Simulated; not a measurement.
# ReO6Tb2Zn, PBE: a self-consistent calculation at fixed positions

Program: an electronic-structure code (development build), plane waves with its own PAW datasets. The cell is a known structure type with other elements put in, then strained and with its atoms displaced. It was generated, and needn't be a real material.

## Input

Lengths are in Å, energies in eV and positions fractional. Keys for the starting density, mixing and convergence are left out.

```yaml
crystal:
  lattice:
    - [0.007371, 5.450697, -0.109829]
    - [5.235661, 0.007371, 0.030197]
    - [2.599849, 2.807838, -3.921644]
  atoms:
    - { symbol: Re, position: [0.507748, 0.523263, 0.999576] }
    - { symbol: O, position: [0.280262, 0.258459, 0.469594] }
    - { symbol: O, position: [0.732054, 0.731105, 0.519265] }
    - { symbol: O, position: [0.241258, 0.308756, 0.991114] }
    - { symbol: O, position: [0.291702, 0.775008, 0.997897] }
    - { symbol: O, position: [0.757549, 0.693545, 0.005203] }
    - { symbol: O, position: [0.697788, 0.208035, 0.018606] }
    - { symbol: Tb, position: [0.754518, 0.252352, 0.492336] }
    - { symbol: Tb, position: [0.249888, 0.748584, 0.515908] }
    - { symbol: Zn, position: [0.002818, 0.010856, 0.970795] }
kpoints:
  mp_grid: { grid: [4, 4, 5], shift: [0.0, 0.0, 0.0] }
magnetization:
  spin_polarized: false
scf:
  occupations: { method: fermi_dirac }
  lower_state_search: "off"
hamiltonian:
  pseudopotentials: { kind: paw }
  xc: pbe
basis:
  ecutwfc: 420
```

## Result

- Free energy: -37473.0592 eV per cell, -3747.3059 eV per atom (its zero depends on the PAW datasets)
- Energy extrapolated to zero smearing: -37472.2608 eV per cell
- Valence electrons: 101
- k-points at the start of the run: 42
- Spin: not polarised

Electrons near each atom are the smooth valence density's integral over a sphere (radii in Å: Re 1.40, O 0.95, Tb 1.40, Zn 1.40). The spheres may overlap, only waves up to 11 Å⁻¹ are summed, and the values aren't ionic charges.

| Atom | Electrons |
|---|---|
| Re 1 | 16.26 |
| O 2 | 5.86 |
| O 3 | 5.79 |
| O 4 | 5.82 |
| O 5 | 5.90 |
| O 6 | 6.05 |
| O 7 | 5.81 |
| Tb 8 | 16.87 |
| Tb 9 | 16.91 |
| Zn 10 | 12.12 |

Long-wave Fourier components of the smooth valence density, as its integral over the cell times exp(-iG·r), in electrons:

| h k l | d, Å | Re | Im |
|---|---|---|---|
| 1 0 1 | 4.545 | -0.88 | 2.08 |
| 1 0 0 | 4.376 | -4.66 | 0.28 |
| 0 1 0 | 4.363 | -3.62 | 0.90 |
| 0 1 1 | 4.317 | -5.16 | 2.48 |
| 0 0 1 | 3.879 | 2.11 | 1.71 |
| 1 1 1 | 3.780 | 1.37 | 0.72 |
| 1 -1 0 | 3.769 | 1.17 | 1.35 |
| 1 -1 1 | 2.753 | 27.6 | 2.92 |
| 1 1 2 | 2.735 | 27.6 | -1.48 |
| 2 0 1 | 2.724 | 29.5 | -1.31 |
| 1 1 0 | 2.681 | 27.5 | -1.71 |
| 1 -1 -1 | 2.655 | 27.4 | 0.57 |
| 0 2 1 | 2.618 | 29.5 | -1.88 |
| 1 0 2 | 2.374 | -0.76 | 3.11 |

This state isn't known to be the ground state.
